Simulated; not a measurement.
# PrCuGa3, r2SCAN: a self-consistent calculation at fixed positions

Program: an electronic-structure code (development build), plane waves with its own PAW datasets. The cell is strained, with displaced atoms. It was generated, and needn't be a real material.

## Input

Lengths are in Å, energies in eV and positions fractional. Keys for the starting density, mixing and convergence are left out.

```yaml
crystal:
  lattice:
    - [-0.115112, 4.130307, -0.093468]
    - [4.090028, -0.115112, -0.032648]
    - [2.028137, 2.124055, -5.100425]
  atoms:
    - { symbol: Pr, position: [0.150721, 0.158009, 0.644096] }
    - { symbol: Cu, position: [0.532344, 0.502011, 0.987649] }
    - { symbol: Ga, position: [0.907851, 0.422669, 0.17864] }
    - { symbol: Ga, position: [0.351716, 0.914757, 0.173248] }
    - { symbol: Ga, position: [0.710214, 0.861837, 0.446355] }
kpoints:
  mp_grid: { grid: [5, 5, 4], shift: [0.0, 0.0, 0.0] }
magnetization:
  spin_polarized: false
scf:
  occupations: { method: fermi_dirac, width: 0.0233 }
  lower_state_search: standard
hamiltonian:
  pseudopotentials: { kind: paw }
  xc: r2scan
basis:
  ecutwfc: 500
```

## Result

- Free energy: -24950.4390 eV per cell, -4990.0878 eV per atom (its zero depends on the PAW datasets)
- Energy extrapolated to zero smearing: -24950.4226 eV per cell
- Valence electrons: 71
- k-points at the start of the run: 51
- Spin: not polarised

Electrons near each atom are the smooth valence density's integral over a sphere (radii in Å: Pr 1.40, Cu 1.40, Ga 1.40). The spheres may overlap, only waves up to 11 Å⁻¹ are summed, and the values aren't ionic charges.

| Atom | Electrons |
|---|---|
| Pr 1 | 10.48 |
| Cu 2 | 19.04 |
| Ga 3 | 12.60 |
| Ga 4 | 12.50 |
| Ga 5 | 12.52 |

Long-wave Fourier components of the smooth valence density, as its integral over the cell times exp(-iG·r), in electrons:

| h k l | d, Å | Re | Im |
|---|---|---|---|
| 0 0 1 | 5.033 | 10.8 | -15.1 |
| 1 0 1 | 3.878 | -9.55 | -3.01 |
| 0 1 1 | 3.809 | -16.9 | -2.85 |
| 0 1 0 | 3.761 | -5.61 | 2.29 |
| 1 0 0 | 3.754 | -11.5 | 4.54 |
| 1 -1 0 | 2.987 | 7.52 | 0.52 |
| 1 1 1 | 2.823 | 10.5 | -4.27 |
| 1 0 2 | 2.663 | -28.3 | 3.69 |
| 0 1 2 | 2.616 | -16.4 | 4.88 |
| 1 -1 1 | 2.592 | -2.43 | 6.19 |
| 0 1 -1 | 2.570 | -25.0 | -2.64 |
| 1 -1 -1 | 2.546 | 0.15 | -27.7 |
| 1 0 -1 | 2.545 | -15.3 | -3.57 |
| 0 0 2 | 2.516 | 8.89 | -9.93 |

This state isn't known to be the ground state.
